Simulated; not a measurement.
# Ca3NAs, r2SCAN: a self-consistent calculation at fixed positions

Program: an electronic-structure code (development build), plane waves with its own PAW datasets. The cell is a known structure type with other elements put in, then strained and with its atoms displaced. It was generated, and needn't be a real material.

## Input

Lengths are in Å, energies in eV and positions fractional. Keys for the starting density, mixing and convergence are left out.

```yaml
crystal:
  lattice:
    - [4.73993, -0.03615, 0.063709]
    - [-0.03615, 4.6634, 0.00225]
    - [0.063709, 0.00225, 4.68778]
  atoms:
    - { symbol: Ca, position: [0.991878, 0.489858, 0.517775] }
    - { symbol: Ca, position: [0.49511, 0.993843, 0.481042] }
    - { symbol: Ca, position: [0.488814, 0.479154, 0.979317] }
    - { symbol: "N", position: [0.527597, 0.512104, 0.553195] }
    - { symbol: As, position: [0.998814, 0.010228, 0.006426] }
kpoints:
  mp_grid: { grid: [4, 4, 4], shift: [0.5, 0.5, 0.5] }
magnetization:
  spin_polarized: false
scf:
  occupations: { method: fermi_dirac }
  lower_state_search: "off"
hamiltonian:
  pseudopotentials: { kind: paw }
  xc: r2scan
basis:
  ecutwfc: 500
```

## Result

- Free energy: -10720.2753 eV per cell, -2144.0551 eV per atom (its zero depends on the PAW datasets)
- Energy extrapolated to zero smearing: -10720.2753 eV per cell
- Valence electrons: 50
- k-points at the start of the run: 32
- Spin: not polarised

Electrons near each atom are the smooth valence density's integral over a sphere (radii in Å: Ca 1.40, N 1.02, As 1.40). The spheres may overlap, only waves up to 11 Å⁻¹ are summed, and the values aren't ionic charges.

| Atom | Electrons |
|---|---|
| Ca 1 | 8.60 |
| Ca 2 | 8.58 |
| Ca 3 | 8.80 |
| N 4 | 4.95 |
| As 5 | 14.07 |

Long-wave Fourier components of the smooth valence density, as the integral over the cell of the density times exp(-iG·r), in electrons:

| h k l | d, Å | Re | Im |
|---|---|---|---|
| 1 0 0 | 4.738 | 0.64 | 0.53 |
| 0 0 1 | 4.686 | 0.90 | 1.93 |
| 0 1 0 | 4.663 | 0.61 | -1.64 |
| 1 0 1 | 3.378 | 8.34 | -2.25 |
| 1 -1 0 | 3.349 | 8.75 | 0.14 |
| 0 1 1 | 3.308 | 8.55 | -5.53 |
| 0 1 -1 | 3.303 | 8.46 | 2.28 |
| 1 1 0 | 3.298 | 8.49 | -1.50 |
| 1 0 -1 | 3.288 | 8.62 | -0.02 |
| 1 -1 1 | 2.749 | 22.0 | 1.97 |
| 1 1 1 | 2.723 | 21.8 | 3.57 |
| 1 -1 -1 | 2.702 | 21.4 | -0.83 |
| 1 1 -1 | 2.672 | 21.2 | 0.83 |
| 2 0 0 | 2.369 | 24.3 | 0.51 |

This state isn't known to be the ground state.
